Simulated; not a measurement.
# PbTiO3, HSE06 with spin-orbit coupling: a self-consistent calculation at fixed positions

Program: an electronic-structure code (development build), plane waves with its own PAW datasets. The cell is strained, with displaced atoms. It was generated, and needn't be a real material.

## Input

Lengths are in Å, energies in eV and positions fractional. Keys for the starting density, mixing and convergence are left out.

```yaml
crystal:
  lattice:
    - [3.925491, 0.045752, -0.023825]
    - [0.045752, 3.812758, -0.064671]
    - [-0.024408, -0.066255, 3.964279]
  atoms:
    - { symbol: Pb, position: [0.998512, 0.977971, 0.973247] }
    - { symbol: Ti, position: [0.491082, 0.502074, 0.519057], spin: 1, spin_axis: [-0.00616, -0.01671, 0.99984] }
    - { symbol: O, position: [0.46939, 0.529282, 0.068746] }
    - { symbol: O, position: [0.513241, 0.005612, 0.55937] }
    - { symbol: O, position: [0.002384, 0.50165, 0.55443] }
kpoints:
  mp_grid: { grid: [3, 3, 3], shift: [0, 0, 0] }
magnetization:
  noncollinear: true
  spin_orbit: true
scf:
  occupations: { method: gaussian, width: 0.0219 }
hamiltonian:
  pseudopotentials: { kind: paw_fr }
  xc: hse06
basis:
  ecutwfc: 420
```

## Result

The hybrid ran on the mesh above. Its free energy and density were then corrected to a 5×5×5 mesh, by adding the change that a PBE run showed between the two meshes.

- Free energy: -16124.8933 eV per cell, -3224.9787 eV per atom (its zero depends on the PAW datasets)
- Valence electrons: 44
- k-points at the start of the run: 27
- Spin: spinor wavefunctions, with every site's spin moment under 0.01 μB

Electrons near each atom are the smooth valence density's integral over a sphere (radii in Å: Pb 1.40, Ti 1.40, O 0.95). The spheres may overlap, only waves up to 11 Å⁻¹ are summed, and the values aren't ionic charges.

| Atom | Electrons |
|---|---|
| Pb 1 | 11.86 |
| Ti 2 | 12.19 |
| O 3 | 5.77 |
| O 4 | 5.80 |
| O 5 | 5.77 |

Long-wave Fourier components of the smooth valence density, as the integral over the cell of the density times exp(-iG·r), in electrons:

| h k l | d, Å | Re | Im |
|---|---|---|---|
| 0 0 1 | 3.962 | -4.20 | 3.96 |
| 1 0 0 | 3.925 | -4.18 | -1.03 |
| 0 1 0 | 3.810 | -4.29 | 2.15 |
| 1 0 -1 | 2.805 | 10.0 | -2.59 |
| 0 1 -1 | 2.794 | 9.40 | -0.60 |
| 1 0 1 | 2.772 | 9.08 | 1.41 |
| 1 1 0 | 2.766 | 9.14 | 1.94 |
| 1 -1 0 | 2.702 | 8.60 | 1.40 |
| 0 1 1 | 2.702 | 9.50 | 3.76 |
| 1 1 -1 | 2.304 | 10.2 | 2.62 |
| 1 -1 1 | 2.249 | 9.89 | -2.41 |
| 1 1 1 | 2.234 | 9.11 | -2.42 |
| 1 -1 -1 | 2.216 | 8.61 | 2.34 |
| 0 0 2 | 1.981 | 15.0 | -6.02 |

This state isn't known to be the ground state. A hybrid can settle in a wrong state on a partly filled d or f shell, so these values are doubtful.
